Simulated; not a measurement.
# F12Pt2Mn2, a composed functional: a self-consistent calculation at fixed positions

Program: an electronic-structure code (development build), plane waves with its own PAW datasets. The cell is a slab in vacuum. It was generated, and needn't be a real material.

## Input

Lengths are in Å, energies in eV and positions fractional. Keys for the starting density, mixing and convergence are left out.

```yaml
crystal:
  lattice:
    - [5.044929, 0.0, 0.0]
    - [-2.511153, -4.353357, 0.0]
    - [0.0, 0.0, 18.805774]
  atoms:
    - { symbol: F, position: [0.34543, 0.060186, 0.149296] }
    - { symbol: F, position: [0.696282, 0.686751, 0.406377] }
    - { symbol: F, position: [0.560238, 0.626225, 0.160273] }
    - { symbol: F, position: [0.859535, 0.305313, 0.420073] }
    - { symbol: F, position: [0.954043, 0.426974, 0.16103] }
    - { symbol: F, position: [0.278879, 0.072019, 0.407473] }
    - { symbol: F, position: [0.894249, 0.69849, 0.031256] }
    - { symbol: F, position: [0.253381, 0.422318, 0.277649] }
    - { symbol: F, position: [0.680653, 0.057823, 0.029394] }
    - { symbol: F, position: [0.000381, 0.731046, 0.274578] }
    - { symbol: F, position: [0.242009, 0.305418, 0.027572] }
    - { symbol: F, position: [0.611801, 0.971843, 0.279441] }
    - { symbol: Pt, position: [0.281088, 0.716383, 0.210843] }
    - { symbol: Pt, position: [0.635468, 0.378045, 0.466592] }
    - { symbol: Mn, position: [0.65189, 0.382672, 0.092344], spin: 4.5 }
    - { symbol: Mn, position: [0.952443, 0.038787, 0.348612], spin: -4.5 }
kpoints:
  mp_grid: { grid: [4, 4, 1], shift: [0.0, 0.0, 0.0] }
magnetization:
  spin_polarized: true
scf:
  occupations: { method: gaussian, width: 0.065 }
hamiltonian:
  pseudopotentials: { kind: paw }
  xc:
    exchange: { pbe: { weight: 1.0, kappa: 1.237, mu: 0.1273 } }
    correlation: pbe
basis:
  ecutwfc: 420
```

## Result

- Free energy: -42073.1407 eV per cell, -2629.5713 eV per atom (its zero depends on the PAW datasets)
- Energy extrapolated to zero smearing: -42073.1387 eV per cell
- Valence electrons: 150
- k-points at the start of the run: 10
- Spin: collinear
- Total spin moment of the cell: about -1.9 μB

Electrons near each atom are the smooth valence density's integral over a sphere (radii in Å: F 0.96, Pt 1.40, Mn 1.40). The spheres may overlap, only waves up to 11 Å⁻¹ are summed, and the values aren't ionic charges. The spin moments are the program's own, from other spheres that don't overlap.

| Atom | Electrons | Spin moment, μB |
|---|---|---|
| F 1 | 6.73 | 0.00 |
| F 2 | 6.85 | 0.03 |
| F 3 | 6.74 | 0.01 |
| F 4 | 7.07 | -0.03 |
| F 5 | 6.82 | 0.02 |
| F 6 | 6.75 | -0.12 |
| F 7 | 6.57 | 0.04 |
| F 8 | 6.74 | -0.01 |
| F 9 | 6.49 | -0.19 |
| F 10 | 6.74 | -0.02 |
| F 11 | 6.46 | -0.33 |
| F 12 | 6.72 | -0.02 |
| Pt 13 | 17.90 | -0.03 |
| Pt 14 | 18.23 | -0.04 |
| Mn 15 | 14.76 | 2.83 |
| Mn 16 | 14.41 | -3.73 |

Long-wave Fourier components of the smooth valence density, as its integral over the cell times exp(-iG·r), in electrons:

| h k l | d, Å | Re | Im |
|---|---|---|---|
| 0 0 1 | 18.806 | 1.78 | -93.7 |
| 0 0 2 | 9.403 | 2.57 | -1.43 |
| 0 0 3 | 6.269 | -3.05 | -31.0 |
| 0 0 4 | 4.701 | 3.43 | 9.21 |
| 1 0 0 | 4.370 | -5.70 | 14.9 |
| 1 -1 0 | 4.360 | -2.26 | -16.1 |
| 0 1 0 | 4.353 | -11.2 | -8.41 |
| 1 0 1 | 4.257 | -7.11 | -9.00 |
| 1 0 -1 | 4.257 | -2.24 | -8.05 |
| 1 -1 1 | 4.247 | -7.77 | 8.60 |
| 1 -1 -1 | 4.247 | -8.79 | -2.22 |
| 0 1 1 | 4.241 | 0.17 | 9.54 |
| 0 1 -1 | 4.241 | -12.8 | 3.83 |
| 1 0 2 | 3.963 | -16.6 | 46.8 |

This state isn't known to be the ground state.
